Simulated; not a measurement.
# PbSr3Ru, HSE06: a self-consistent calculation at fixed positions

Program: an electronic-structure code (development build), plane waves with its own PAW datasets. The cell is a known structure type with other elements put in, at an estimated volume. It was generated, and needn't be a real material.

## Input

Lengths are in Å, energies in eV and positions fractional. Keys for the starting density, mixing and convergence are left out.

```yaml
crystal:
  lattice:
    - [5.206602, 0.0, 0.0]
    - [0.0, 5.206602, 0.0]
    - [0.0, 0.0, 5.206602]
  atoms:
    - { symbol: Pb, position: [0.5, 0.5, 0.5], spin: 0.0 }
    - { symbol: Sr, position: [0.5, 0.0, 0.0], spin: 0.0 }
    - { symbol: Sr, position: [0.0, 0.5, 0.0], spin: 0.0 }
    - { symbol: Sr, position: [0.0, 0.0, 0.5], spin: 0.0 }
    - { symbol: Ru, position: [0.0, 0.0, 0.0], spin: 2.0 }
kpoints:
  mp_grid: { grid: [2, 2, 2], shift: [0, 0, 0] }
magnetization:
  spin_polarized: true
scf:
  occupations: { method: fermi_dirac, width: 0.0977 }
hamiltonian:
  pseudopotentials: { kind: paw }
  xc: hse06
basis:
  ecutwfc: 420
```

## Result

The hybrid ran on the mesh above. Its free energy and density were then corrected to a 4×4×4 mesh, by adding the change that a PBE run showed between the two meshes.

- Free energy: -28429.2042 eV per cell, -5685.8408 eV per atom (its zero depends on the PAW datasets)
- Valence electrons: 60
- k-points at the start of the run: 4
- Spin: collinear
- Total spin moment of the cell: about 0.3 μB

Electrons near each atom are the smooth valence density's integral over a sphere (radii in Å: Pb 1.40, Sr 1.40, Ru 1.40). The spheres may overlap, only waves up to 11 Å⁻¹ are summed, and the values aren't ionic charges. The spin moments are the program's own, from other spheres that don't overlap.

| Atom | Electrons | Spin moment, μB |
|---|---|---|
| Pb 1 | 12.08 | 0.51 |
| Sr 2 | 8.31 | 0.01 |
| Sr 3 | 8.31 | 0.01 |
| Sr 4 | 8.31 | 0.01 |
| Ru 5 | 15.69 | 0.12 |

Long-wave Fourier components of the smooth valence density, as its integral over the cell times exp(-iG·r), in electrons:

| h k l | d, Å | Re | Im |
|---|---|---|---|
| 0 0 1 | 5.207 | 9.77 | 0.00 |
| 0 1 0 | 5.207 | 9.77 | 0.00 |
| 1 0 0 | 5.207 | 9.77 | 0.00 |
| 0 1 1 | 3.682 | 15.0 | 0.00 |
| 0 1 -1 | 3.682 | 15.0 | 0.00 |
| 1 0 1 | 3.682 | 15.0 | 0.00 |
| 1 0 -1 | 3.682 | 15.0 | 0.00 |
| 1 1 0 | 3.682 | 15.0 | 0.00 |
| 1 -1 0 | 3.682 | 15.0 | 0.00 |
| 1 1 1 | 3.006 | -11.5 | 0.00 |
| 1 1 -1 | 3.006 | -11.5 | 0.00 |
| 1 -1 1 | 3.006 | -11.5 | 0.00 |
| 1 -1 -1 | 3.006 | -11.5 | 0.00 |
| 0 0 2 | 2.603 | 26.3 | 0.00 |

This state isn't known to be the ground state.
